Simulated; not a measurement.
# Cl6Tl2Bi2, r2SCAN with spin-orbit coupling: a self-consistent calculation at fixed positions

Program: an electronic-structure code (development build), plane waves with its own PAW datasets. The cell is a known structure type with other elements put in, then strained and with its atoms displaced. It was generated, and needn't be a real material.

## Input

Lengths are in Å, energies in eV and positions fractional. Keys for the starting density, mixing and convergence are left out.

```yaml
crystal:
  lattice:
    - [4.19965, 0.058329, 0.071319]
    - [2.005962, -6.741553, -0.005066]
    - [-0.182838, -0.064881, -11.06435]
  atoms:
    - { symbol: Cl, position: [0.946059, 0.17377, 0.747668] }
    - { symbol: Cl, position: [0.104924, 0.829337, 0.238959] }
    - { symbol: Tl, position: [0.230978, 0.487309, 0.755635] }
    - { symbol: Tl, position: [0.787368, 0.50141, 0.243317] }
    - { symbol: Cl, position: [0.661683, 0.702229, 0.935539] }
    - { symbol: Cl, position: [0.350597, 0.30998, 0.449583] }
    - { symbol: Cl, position: [0.392349, 0.290441, 0.056386] }
    - { symbol: Cl, position: [0.631567, 0.687922, 0.56204] }
    - { symbol: Bi, position: [0.977369, 0.975569, 0.997972] }
    - { symbol: Bi, position: [0.957836, 0.028312, 0.504466] }
kpoints:
  mp_grid: { grid: [5, 3, 2], shift: [0.5, 0.0, 0.0] }
magnetization:
  noncollinear: true
  spin_orbit: true
scf:
  occupations: { method: cold, width: 0.0412 }
hamiltonian:
  pseudopotentials: { kind: paw_fr }
  xc: r2scan
basis:
  ecutwfc: 500
```

## Result

- Free energy: -54113.6254 eV per cell, -5411.3625 eV per atom (its zero depends on the PAW datasets)
- Energy extrapolated to zero smearing: -54113.6249 eV per cell
- Valence electrons: 98
- k-points at the start of the run: 16
- Spin: spinor wavefunctions, with every site's spin moment under 0.01 μB

Electrons near each atom are the smooth valence density's integral over a sphere (radii in Å: Cl 1.28, Tl 1.40, Bi 1.40). The spheres may overlap, only waves up to 11 Å⁻¹ are summed, and the values aren't ionic charges.

| Atom | Electrons |
|---|---|
| Cl 1 | 6.18 |
| Cl 2 | 6.17 |
| Tl 3 | 11.15 |
| Tl 4 | 11.13 |
| Cl 5 | 6.17 |
| Cl 6 | 6.16 |
| Cl 7 | 6.15 |
| Cl 8 | 6.14 |
| Bi 9 | 12.59 |
| Bi 10 | 12.59 |

Long-wave Fourier components of the smooth valence density, as its integral over the cell times exp(-iG·r), in electrons:

| h k l | d, Å | Re | Im |
|---|---|---|---|
| 0 0 1 | 11.059 | 1.15 | 1.37 |
| 0 1 0 | 6.768 | 0.64 | -1.23 |
| 0 1 1 | 5.802 | 3.85 | 4.32 |
| 0 1 -1 | 5.745 | -2.79 | 4.22 |
| 0 0 2 | 5.530 | 8.58 | -1.75 |
| 0 1 2 | 4.306 | 29.2 | -0.95 |
| 0 1 -2 | 4.259 | 29.3 | 0.22 |
| 1 0 0 | 4.040 | 18.6 | 3.24 |
| 1 1 0 | 3.978 | 13.8 | 2.96 |
| 1 0 -1 | 3.839 | -6.91 | -0.16 |
| 1 1 -1 | 3.777 | 5.32 | 3.61 |
| 1 0 1 | 3.752 | 7.67 | -0.03 |
| 1 1 1 | 3.710 | -6.63 | 2.40 |
| 0 0 3 | 3.686 | -3.27 | 1.80 |

This state isn't known to be the ground state.
